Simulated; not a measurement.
# Ca2Cu4O6, PBE: a self-consistent calculation at fixed positions

Program: an electronic-structure code (development build), plane waves with its own PAW datasets. The cell is strained, with displaced atoms. It was generated, and needn't be a real material.

## Input

Lengths are in Å, energies in eV and positions fractional. Keys for the starting density, mixing and convergence are left out.

```yaml
crystal:
  lattice:
    - [9.887544, 0.003013, -0.066361]
    - [0.001257, 4.136548, 0.023855]
    - [-0.023378, 0.020141, 3.502964]
  atoms:
    - { symbol: Ca, position: [0.244105, 0.236525, 0.3031] }
    - { symbol: Ca, position: [0.755284, 0.767361, 0.647644] }
    - { symbol: Cu, position: [0.084295, 0.764743, 0.844028] }
    - { symbol: Cu, position: [0.423465, 0.77206, 0.839307] }
    - { symbol: Cu, position: [0.59176, 0.224486, 0.213399] }
    - { symbol: Cu, position: [0.912409, 0.252367, 0.150764] }
    - { symbol: O, position: [0.074464, 0.256137, 0.869393] }
    - { symbol: O, position: [0.42012, 0.255492, 0.88594] }
    - { symbol: O, position: [0.58314, 0.742833, 0.11437] }
    - { symbol: O, position: [0.91604, 0.768686, 0.142265] }
    - { symbol: O, position: [0.257669, 0.775408, 0.568203] }
    - { symbol: O, position: [0.738327, 0.253435, 0.430359] }
kpoints:
  mp_grid: { grid: [2, 4, 5], shift: [0.5, 0.5, 0.5] }
magnetization:
  spin_polarized: false
scf:
  occupations: { method: fermi_dirac }
  lower_state_search: "off"
hamiltonian:
  pseudopotentials: { kind: paw }
  xc: pbe
basis:
  ecutwfc: 420
```

## Result

- Free energy: -33539.2456 eV per cell, -2794.9371 eV per atom (its zero depends on the PAW datasets)
- Energy extrapolated to zero smearing: -33539.1903 eV per cell
- Valence electrons: 132
- k-points at the start of the run: 20
- Spin: not polarised

Electrons near each atom are the smooth valence density's integral over a sphere (radii in Å: Ca 1.40, Cu 1.40, O 0.95). The spheres may overlap, only waves up to 11 Å⁻¹ are summed, and the values aren't ionic charges.

| Atom | Electrons |
|---|---|
| Ca 1 | 8.77 |
| Ca 2 | 8.82 |
| Cu 3 | 18.78 |
| Cu 4 | 19.13 |
| Cu 5 | 19.57 |
| Cu 6 | 18.91 |
| O 7 | 5.64 |
| O 8 | 5.61 |
| O 9 | 5.64 |
| O 10 | 5.63 |
| O 11 | 5.67 |
| O 12 | 5.85 |

Long-wave Fourier components of the smooth valence density, as its integral over the cell times exp(-iG·r), in electrons:

| h k l | d, Å | Re | Im |
|---|---|---|---|
| 1 0 0 | 9.887 | -0.17 | 2.24 |
| 2 0 0 | 4.943 | 17.8 | -1.34 |
| 0 1 0 | 4.136 | 8.16 | -0.13 |
| 1 1 0 | 3.817 | 16.6 | -1.58 |
| 1 -1 0 | 3.815 | -21.2 | -0.20 |
| 0 0 1 | 3.503 | 28.1 | -2.86 |
| 1 0 -1 | 3.316 | -22.0 | -4.25 |
| 3 0 0 | 3.296 | -0.17 | 0.00 |
| 1 0 1 | 3.288 | 30.6 | -1.79 |
| 2 1 0 | 3.173 | -0.19 | 1.25 |
| 2 -1 0 | 3.171 | 1.96 | -3.49 |
| 2 0 -1 | 2.876 | 35.0 | 0.80 |
| 2 0 1 | 2.840 | 30.0 | 6.68 |
| 0 1 1 | 2.688 | -46.8 | 2.73 |

This state isn't known to be the ground state.
